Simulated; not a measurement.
# Zn2Ga4, RPBE: a self-consistent calculation at fixed positions

Program: an electronic-structure code (development build), plane waves with its own PAW datasets. The cell is a known structure type with other elements put in, then strained and with its atoms displaced. It was generated, and needn't be a real material.

## Input

Lengths are in Å, energies in eV and positions fractional. Keys for the starting density, mixing and convergence are left out.

```yaml
crystal:
  lattice:
    - [4.161047, 0.01969, -0.00325]
    - [-2.063472, 3.662297, -0.004704]
    - [-0.005225, -0.011749, 6.766197]
  atoms:
    - { symbol: Zn, position: [0.003773, 0.024326, 0.243289] }
    - { symbol: Zn, position: [0.025325, 0.044053, 0.753463] }
    - { symbol: Ga, position: [0.314953, 0.639628, 0.447716] }
    - { symbol: Ga, position: [0.646871, 0.325977, 0.951042] }
    - { symbol: Ga, position: [0.360392, 0.67115, 0.036569] }
    - { symbol: Ga, position: [0.652519, 0.32086, 0.555721] }
kpoints:
  mp_grid: { grid: [5, 5, 3], shift: [0.0, 0.5, 0.0] }
magnetization:
  spin_polarized: false
scf:
  occupations: { method: fermi_dirac }
  lower_state_search: "off"
hamiltonian:
  pseudopotentials: { kind: paw }
  xc: rpbe
basis:
  ecutwfc: 420
```

## Result

- Free energy: -21802.2468 eV per cell, -3633.7078 eV per atom (its zero depends on the PAW datasets)
- Energy extrapolated to zero smearing: -21802.2120 eV per cell
- Valence electrons: 76
- k-points at the start of the run: 38
- Spin: not polarised

Electrons near each atom are the smooth valence density's integral over a sphere (radii in Å: Zn 1.40, Ga 1.40). The spheres may overlap, only waves up to 11 Å⁻¹ are summed, and the values aren't ionic charges.

| Atom | Electrons |
|---|---|
| Zn 1 | 11.10 |
| Zn 2 | 11.17 |
| Ga 3 | 12.13 |
| Ga 4 | 12.24 |
| Ga 5 | 12.17 |
| Ga 6 | 12.19 |

Long-wave Fourier components of the smooth valence density, as its integral over the cell times exp(-iG·r), in electrons:

| h k l | d, Å | Re | Im |
|---|---|---|---|
| 0 0 1 | 6.766 | 1.18 | 1.14 |
| 0 1 0 | 3.672 | -2.00 | -5.41 |
| 1 0 0 | 3.635 | -3.75 | -2.40 |
| 1 -1 0 | 3.606 | 0.92 | 2.73 |
| 0 0 2 | 3.383 | 13.7 | 0.60 |
| 0 1 -1 | 3.232 | -9.19 | 1.08 |
| 0 1 1 | 3.223 | 12.3 | 1.16 |
| 1 0 -1 | 3.206 | 6.03 | 2.12 |
| 1 0 1 | 3.198 | -10.2 | -0.10 |
| 1 -1 1 | 3.183 | 11.8 | -0.39 |
| 1 -1 -1 | 3.182 | -8.49 | 0.86 |
| 0 1 -2 | 2.492 | -26.7 | 4.75 |
| 0 1 2 | 2.484 | -29.0 | 1.40 |
| 1 0 -2 | 2.480 | -31.9 | 0.04 |

This state isn't known to be the ground state.
